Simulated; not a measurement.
# KRh2P2, HSE06: a self-consistent calculation at fixed positions

Program: an electronic-structure code (development build), plane waves with its own PAW datasets. The cell is strained, with displaced atoms. It was generated, and needn't be a real material.

## Input

Lengths are in Å, energies in eV and positions fractional. Keys for the starting density, mixing and convergence are left out.

```yaml
crystal:
  lattice:
    - [0.036965, 3.713075, 0.016412]
    - [3.732692, 0.036965, -0.027193]
    - [1.930288, 1.847584, -6.423699]
  atoms:
    - { symbol: K, position: [0.038156, 0.008693, 0.990111] }
    - { symbol: Rh, position: [0.746148, 0.256915, 0.507825], spin: 1.0 }
    - { symbol: Rh, position: [0.276243, 0.761142, 0.494997], spin: 1.0 }
    - { symbol: P, position: [0.37444, 0.36926, 0.301737] }
    - { symbol: P, position: [0.641821, 0.648757, 0.705099] }
kpoints:
  mp_grid: { grid: [3, 3, 2], shift: [0, 0, 0] }
magnetization:
  spin_polarized: true
scf:
  occupations: { method: fermi_dirac, width: 0.0568 }
hamiltonian:
  pseudopotentials: { kind: paw }
  xc: hse06
basis:
  ecutwfc: 420
```

## Result

The hybrid ran on the mesh above. Its free energy and density were then corrected to a 5×5×3 mesh, by adding the change that a PBE run showed between the two meshes.

- Free energy: -15864.0614 eV per cell, -3172.8123 eV per atom (its zero depends on the PAW datasets)
- Valence electrons: 53
- k-points at the start of the run: 10
- Spin: collinear, with every site's spin moment under 0.01 μB

Electrons near each atom are the smooth valence density's integral over a sphere (radii in Å: K 1.40, Rh 1.40, P 1.39). The spheres may overlap, only waves up to 11 Å⁻¹ are summed, and the values aren't ionic charges.

| Atom | Electrons |
|---|---|
| K 1 | 7.90 |
| Rh 2 | 17.02 |
| Rh 3 | 17.02 |
| P 4 | 5.29 |
| P 5 | 5.25 |

Long-wave Fourier components of the smooth valence density, as its integral over the cell times exp(-iG·r), in electrons:

| h k l | d, Å | Re | Im |
|---|---|---|---|
| 0 0 1 | 6.418 | -25.2 | 0.80 |
| 0 1 1 | 3.598 | 3.82 | 0.21 |
| 1 0 0 | 3.575 | 0.04 | -1.05 |
| 0 1 0 | 3.570 | 2.99 | -0.15 |
| 1 0 1 | 3.558 | 4.54 | -0.96 |
| 0 0 2 | 3.209 | 24.4 | 0.41 |
| 0 1 2 | 2.833 | 6.27 | 0.14 |
| 1 0 -1 | 2.816 | 9.94 | -1.65 |
| 0 1 -1 | 2.792 | 6.25 | -0.59 |
| 1 0 2 | 2.792 | 7.16 | -0.79 |
| 1 1 1 | 2.659 | -12.0 | 1.23 |
| 1 -1 0 | 2.606 | -11.9 | -0.53 |
| 1 1 2 | 2.460 | 20.6 | -3.11 |
| 1 1 0 | 2.453 | 21.0 | -3.36 |

This state isn't known to be the ground state.
